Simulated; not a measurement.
# Br6Cd4O6, a composed functional: a self-consistent calculation at fixed positions

Program: an electronic-structure code (development build), plane waves with its own PAW datasets. The cell is a known structure type with other elements put in, then strained and with its atoms displaced. It was generated, and needn't be a real material.

## Input

Lengths are in Å, energies in eV and positions fractional. Keys for the starting density, mixing and convergence are left out.

```yaml
crystal:
  lattice:
    - [6.562833, 0.034975, 0.150847]
    - [0.889815, 6.678955, 0.04608]
    - [3.160052, 2.753587, 7.06311]
  atoms:
    - { symbol: Br, position: [0.228063, 0.238413, 0.759576] }
    - { symbol: Br, position: [0.772175, 0.757662, 0.243692] }
    - { symbol: Cd, position: [0.723106, 0.548678, 0.729107] }
    - { symbol: Cd, position: [0.275875, 0.445953, 0.273243] }
    - { symbol: Cd, position: [0.271648, 0.813043, 0.536597] }
    - { symbol: Cd, position: [0.728276, 0.169964, 0.461893] }
    - { symbol: Br, position: [0.15798, 0.070809, 0.248806] }
    - { symbol: Br, position: [0.84803, 0.92369, 0.765438] }
    - { symbol: Br, position: [0.69174, 0.304435, 0.092048] }
    - { symbol: Br, position: [0.310566, 0.688539, 0.918404] }
    - { symbol: O, position: [0.515963, 0.332829, 0.703892] }
    - { symbol: O, position: [0.487698, 0.663939, 0.283813] }
    - { symbol: O, position: [0.336569, 0.168122, 0.540251] }
    - { symbol: O, position: [0.662893, 0.840897, 0.46161] }
    - { symbol: O, position: [0.093663, 0.509083, 0.645555] }
    - { symbol: O, position: [0.904019, 0.501495, 0.354894] }
kpoints:
  mp_grid: { grid: [3, 3, 3], shift: [0.0, 0.5, 0.0] }
magnetization:
  spin_polarized: false
scf:
  occupations: { method: gaussian, width: 0.08 }
  lower_state_search: "off"
hamiltonian:
  pseudopotentials: { kind: paw }
  xc: { exchange: rpbe, correlation: none }
basis:
  ecutwfc: 420
```

## Result

- Free energy: -52584.2147 eV per cell, -3286.5134 eV per atom (its zero depends on the PAW datasets)
- Energy extrapolated to zero smearing: -52584.1911 eV per cell
- Valence electrons: 158
- k-points at the start of the run: 14
- Spin: not polarised

Electrons near each atom are the smooth valence density's integral over a sphere (radii in Å: Br 1.40, Cd 1.40, O 0.95). The spheres may overlap, only waves up to 11 Å⁻¹ are summed, and the values aren't ionic charges.

| Atom | Electrons |
|---|---|
| Br 1 | 6.40 |
| Br 2 | 6.41 |
| Cd 3 | 18.60 |
| Cd 4 | 18.64 |
| Cd 5 | 18.61 |
| Cd 6 | 18.58 |
| Br 7 | 6.14 |
| Br 8 | 6.11 |
| Br 9 | 6.15 |
| Br 10 | 6.15 |
| O 11 | 5.56 |
| O 12 | 5.55 |
| O 13 | 5.59 |
| O 14 | 5.58 |
| O 15 | 5.58 |
| O 16 | 5.58 |

Long-wave Fourier components of the smooth valence density, as its integral over the cell times exp(-iG·r), in electrons:

| h k l | d, Å | Re | Im |
|---|---|---|---|
| 0 0 1 | 6.978 | -49.9 | -0.50 |
| 0 1 0 | 6.205 | -22.7 | 0.52 |
| 1 0 0 | 5.997 | -14.7 | 0.05 |
| 0 1 1 | 5.822 | -17.4 | -0.71 |
| 1 0 1 | 5.786 | -8.37 | 0.63 |
| 1 1 1 | 4.991 | 11.6 | -1.39 |
| 1 -1 0 | 4.366 | -5.43 | 0.93 |
| 1 1 0 | 4.261 | 11.1 | 1.89 |
| 0 1 -1 | 3.968 | -2.65 | 0.34 |
| 1 1 2 | 3.884 | 18.6 | 0.88 |
| 1 0 -1 | 3.869 | 17.6 | 0.03 |
| 1 -1 1 | 3.739 | 49.3 | -1.12 |
| 1 0 2 | 3.701 | -11.3 | 0.48 |
| 0 1 2 | 3.673 | 42.6 | 2.39 |

This state isn't known to be the ground state.
